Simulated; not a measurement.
# CdAg, PBE: a self-consistent calculation at fixed positions

Program: an electronic-structure code (development build), plane waves with its own PAW datasets. The cell is a known structure type with other elements put in, at an estimated volume. It was generated, and needn't be a real material.

## Input

Lengths are in Å, energies in eV and positions fractional. Keys for the starting density, mixing and convergence are left out.

```yaml
crystal:
  lattice:
    - [3.505795, 0.0, 0.0]
    - [0.0, 3.505795, 0.0]
    - [0.0, 0.0, 3.505795]
  atoms:
    - { symbol: Cd, position: [0.5, 0.5, 0.5] }
    - { symbol: Ag, position: [0.0, 0.0, 0.0] }
kpoints:
  mp_grid: { grid: [5, 5, 5], shift: [0.5, 0.5, 0.5] }
magnetization:
  spin_polarized: false
scf:
  occupations: { method: fermi_dirac }
  lower_state_search: "off"
hamiltonian:
  pseudopotentials: { kind: paw }
  xc: pbe
basis:
  ecutwfc: 420
```

## Result

- Free energy: -15845.0393 eV per cell, -7922.5197 eV per atom (its zero depends on the PAW datasets)
- Energy extrapolated to zero smearing: -15845.0266 eV per cell
- Valence electrons: 39
- k-points at the start of the run: 10
- Spin: not polarised

Electrons near each atom are the smooth valence density's integral over a sphere (radii in Å: Cd 1.40, Ag 1.40). The spheres may overlap, only waves up to 11 Å⁻¹ are summed, and the values aren't ionic charges.

| Atom | Electrons |
|---|---|
| Cd 1 | 18.64 |
| Ag 2 | 17.94 |

Long-wave Fourier components of the smooth valence density, as its integral over the cell times exp(-iG·r), in electrons:

| h k l | d, Å | Re | Im |
|---|---|---|---|
| 0 0 1 | 3.506 | -0.80 | 0.00 |
| 0 1 0 | 3.506 | -0.80 | 0.00 |
| 1 0 0 | 3.506 | -0.80 | 0.00 |
| 0 1 1 | 2.479 | 22.3 | 0.00 |
| 0 1 -1 | 2.479 | 22.3 | 0.00 |
| 1 0 1 | 2.479 | 22.3 | 0.00 |
| 1 0 -1 | 2.479 | 22.3 | 0.00 |
| 1 1 0 | 2.479 | 22.3 | 0.00 |
| 1 -1 0 | 2.479 | 22.3 | 0.00 |
| 1 1 1 | 2.024 | -0.89 | 0.00 |
| 1 1 -1 | 2.024 | -0.89 | 0.00 |
| 1 -1 1 | 2.024 | -0.89 | 0.00 |
| 1 -1 -1 | 2.024 | -0.89 | 0.00 |
| 0 0 2 | 1.753 | 14.6 | 0.00 |

This state isn't known to be the ground state.
